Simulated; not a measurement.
# NdPd2Ge2, r2SCAN +U: a self-consistent calculation at fixed positions

Program: an electronic-structure code (development build), plane waves with its own PAW datasets. The cell is a known structure type with other elements put in, at an estimated volume. It was generated, and needn't be a real material.

## Input

Lengths are in Å, energies in eV and positions fractional. Keys for the starting density, mixing and convergence are left out.

```yaml
crystal:
  lattice:
    - [0.0, 4.19609536, 0.0]
    - [4.19609536, 0.0, 0.0]
    - [2.09804818, 2.09804818, -5.2352679]
  atoms:
    - { symbol: Nd, position: [0.0, 0.0, 0.0], spin: 3.0 }
    - { symbol: Pd, position: [0.75, 0.25, 0.5], spin: 1.0 }
    - { symbol: Pd, position: [0.25, 0.75, 0.5], spin: 1.0 }
    - { symbol: Ge, position: [0.3755, 0.3755, 0.249] }
    - { symbol: Ge, position: [0.6245, 0.6245, 0.751] }
kpoints:
  mp_grid: { grid: [5, 5, 4], shift: [0.0, 0.0, 0.0] }
magnetization:
  spin_polarized: true
scf:
  occupations: { method: fermi_dirac }
hamiltonian:
  pseudopotentials: { kind: paw }
  xc: r2scan
  hubbard:
    projectors: all-electron-ortho-atomic
    sites:
      - { species: Nd, l: f, u_eff: 3.46 }
      - { species: Pd, l: d, u_eff: 2.88 }
basis:
  ecutwfc: 500
```

## Result

- Free energy: -29924.6803 eV per cell, -5984.9361 eV per atom (its zero depends on the PAW datasets)
- Energy extrapolated to zero smearing: -29924.6409 eV per cell
- Valence electrons: 78
- k-points at the start of the run: 33
- Spin: collinear
- Total spin moment of the cell: about 3.2 μB

Electrons near each atom are the smooth valence density's integral over a sphere (radii in Å: Nd 1.40, Pd 1.40, Ge 1.40). The spheres may overlap, only waves up to 11 Å⁻¹ are summed, and the values aren't ionic charges. The spin moments are the program's own, from other spheres that don't overlap.

| Atom | Electrons | Spin moment, μB |
|---|---|---|
| Nd 1 | 11.41 | 3.09 |
| Pd 2 | 17.66 | 0.01 |
| Pd 3 | 17.66 | 0.01 |
| Ge 4 | 13.27 | -0.01 |
| Ge 5 | 13.27 | -0.01 |

Long-wave Fourier components of the smooth valence density, as its integral over the cell times exp(-iG·r), in electrons:

| h k l | d, Å | Re | Im |
|---|---|---|---|
| 0 0 1 | 5.235 | -20.4 | 0.00 |
| 0 1 0 | 3.895 | -7.13 | 0.00 |
| 0 1 1 | 3.895 | -7.13 | 0.00 |
| 1 0 0 | 3.895 | -7.13 | 0.00 |
| 1 0 1 | 3.895 | -7.13 | 0.00 |
| 1 1 1 | 2.967 | 2.27 | 0.00 |
| 1 -1 0 | 2.967 | 2.27 | 0.00 |
| 0 1 2 | 2.683 | 18.2 | 0.00 |
| 0 1 -1 | 2.683 | 18.2 | 0.00 |
| 1 0 2 | 2.683 | 18.2 | 0.00 |
| 1 0 -1 | 2.683 | 18.2 | 0.00 |
| 0 0 2 | 2.618 | 8.18 | 0.00 |
| 1 -1 -1 | 2.581 | 25.8 | 0.00 |
| 1 1 0 | 2.581 | 25.8 | 0.00 |

This state isn't known to be the ground state. An open f shell has many self-consistent states, and a run often ends in a higher one.
